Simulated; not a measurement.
# AlC4O4, a composed functional: a self-consistent calculation at fixed positions

Program: an electronic-structure code (development build), plane waves with its own PAW datasets. The system is an isolated atom, molecule or cluster in a periodic box.

## Input

Lengths are in Å, energies in eV and positions fractional. Keys for the starting density, mixing and convergence are left out.

```yaml
crystal:
  lattice:
    - [16.819567, 0.0, 0.0]
    - [0.0, 14.849823, 0.0]
    - [0.0, 0.0, 15.262502]
  atoms:
    - { symbol: Al, position: [0.499083088, 0.493787993, 0.4915193] }
    - { symbol: C, position: [0.615686642, 0.467261726, 0.521178967] }
    - { symbol: O, position: [0.677661953, 0.451108657, 0.535885945] }
    - { symbol: C, position: [0.463338376, 0.418348187, 0.592746635] }
    - { symbol: O, position: [0.442020889, 0.365094346, 0.64477736] }
    - { symbol: C, position: [0.380772576, 0.526201376, 0.469107315] }
    - { symbol: O, position: [0.322338047, 0.551139663, 0.4577623] }
    - { symbol: C, position: [0.539718553, 0.585947886, 0.399006432] }
    - { symbol: O, position: [0.553351132, 0.634905654, 0.35522264] }
kpoints:
  mp_grid: { grid: [1, 1, 1], shift: [0.0, 0.0, 0.0] }
magnetization:
  spin_polarized: true
scf:
  occupations: { method: fermi_dirac }
hamiltonian:
  pseudopotentials: { kind: paw }
  xc: { exchange: { rpw86: 0.72, rpbe: 0.28 }, correlation: lda }
basis:
  ecutwfc: 420
```

## Result

- Free energy: -3907.6958 eV per cell, -434.1884 eV per atom (its zero depends on the PAW datasets)
- Energy extrapolated to zero smearing: -3907.6510 eV per cell
- Valence electrons: 43
- k-points at the start of the run: 1
- Spin: collinear
- Total spin moment of the cell: about -0.7 μB

Electrons near each atom are the smooth valence density's integral over a sphere (radii in Å: Al 1.40, C 1.06, O 0.95). The spheres may overlap, only waves up to 11 Å⁻¹ are summed, and the values aren't ionic charges. The spin moments are the program's own, from other spheres that don't overlap.

| Atom | Electrons | Spin moment, μB |
|---|---|---|
| Al 1 | 2.47 | -0.01 |
| C 2 | 5.12 | -0.01 |
| O 3 | 6.09 | -0.02 |
| C 4 | 4.69 | -0.03 |
| O 5 | 5.93 | -0.04 |
| C 6 | 5.28 | -0.01 |
| O 7 | 6.15 | -0.02 |
| C 8 | 5.59 | -0.01 |
| O 9 | 6.27 | -0.02 |

Long-wave Fourier components of the smooth valence density, as its integral over the cell times exp(-iG·r), in electrons:

| h k l | d, Å | Re | Im |
|---|---|---|---|
| 1 0 0 | 16.820 | -32.6 | -0.20 |
| 0 0 1 | 15.262 | -35.6 | -0.66 |
| 0 1 0 | 14.850 | -36.2 | -0.22 |
| 1 0 1 | 11.303 | 26.8 | 0.57 |
| 1 0 -1 | 11.303 | 25.2 | -0.42 |
| 1 1 0 | 11.132 | 26.9 | 0.32 |
| 1 -1 0 | 11.132 | 26.4 | -0.04 |
| 0 1 1 | 10.643 | 41.0 | 0.86 |
| 0 1 -1 | 10.643 | 20.6 | -0.34 |
| 1 1 1 | 8.994 | -32.2 | -0.87 |
| 1 1 -1 | 8.994 | -14.6 | 0.33 |
| 1 -1 1 | 8.994 | -11.1 | -0.09 |
| 1 -1 -1 | 8.994 | -29.8 | 0.46 |
| 2 0 0 | 8.410 | 11.3 | 0.24 |

This state isn't known to be the ground state.
